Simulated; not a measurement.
# Fe2, PBE: a self-consistent calculation at fixed positions

Program: an electronic-structure code (development build), plane waves with its own PAW datasets. The cell is a known structure type with other elements put in, at an estimated volume. It was generated, and needn't be a real material.

## Input

Lengths are in Å, energies in eV and positions fractional. Keys for the starting density, mixing and convergence are left out.

```yaml
crystal:
  lattice:
    - [2.57225529, 0.0913239, 0.04741323]
    - [-1.24459637, 2.2629122, -0.08548072]
    - [-0.13818754, 0.00348895, 4.33057469]
  atoms:
    - { symbol: Fe, position: [0.34163805, 0.638619292, 0.22876595], spin: 3.89, spin_axis: [0.5601, 0.61633, -0.55356] }
    - { symbol: Fe, position: [0.659684269, 0.319943609, 0.75472794], spin: 3.89, spin_axis: [-0.40605, 0.4841, -0.7751] }
kpoints:
  mp_grid: { grid: [8, 8, 4], shift: [0.5, 0.0, 0.5] }
magnetization:
  noncollinear: true
  spin_orbit: false
scf:
  occupations: { method: methfessel_paxton, width: 0.0269 }
hamiltonian:
  pseudopotentials: { kind: paw }
  xc: pbe
basis:
  ecutwfc: 420
```

## Result

The moments were held by a constraint that the input above leaves out: spin_locking {"lock_directions": true}.

- Free energy: -8960.3948 eV per cell, -4480.1974 eV per atom (its zero depends on the PAW datasets)
- Energy extrapolated to zero smearing: -8960.3948 eV per cell
- Valence electrons: 32
- k-points at the start of the run: 128
- Spin: spinor wavefunctions
- Total spin moment of the cell: about (0.4, 2.8, -3.4) μB

Electrons near each atom are the smooth valence density's integral over a sphere (radii in Å: Fe 1.40). The spheres may overlap, only waves up to 11 Å⁻¹ are summed, and the values aren't ionic charges. The spin moments are the program's own, under a smooth weight round each atom that overlaps its neighbours', so an atom can show some of a neighbour's spin and they needn't add up to the total.

| Atom | Electrons | Spin moment (x, y, z), μB |
|---|---|---|
| Fe 1 | 15.70 | 1.38, 1.52, -1.37 |
| Fe 2 | 15.70 | -0.99, 1.20, -1.92 |

Long-wave Fourier components of the smooth valence density, as its integral over the cell times exp(-iG·r), in electrons:

| h k l | d, Å | Re | Im |
|---|---|---|---|
| 0 0 1 | 4.331 | 2.19 | 0.11 |
| 0 1 0 | 2.306 | -10.2 | -1.33 |
| 1 0 0 | 2.297 | -10.3 | 0.04 |
| 1 -1 0 | 2.197 | -7.51 | 1.01 |
| 0 0 2 | 2.166 | -17.7 | -1.84 |
| 0 1 -1 | 2.058 | -15.1 | -1.19 |
| 1 0 -1 | 2.050 | 13.5 | -0.76 |
| 0 1 1 | 2.014 | 13.1 | 2.42 |
| 1 0 1 | 2.010 | -14.8 | -0.71 |
| 1 -1 1 | 1.961 | 14.2 | -1.18 |
| 1 -1 -1 | 1.958 | -15.1 | 2.84 |
| 0 1 -2 | 1.599 | 5.14 | 0.14 |
| 1 0 -2 | 1.595 | 8.65 | -0.94 |
| 0 1 2 | 1.558 | 8.20 | 1.95 |
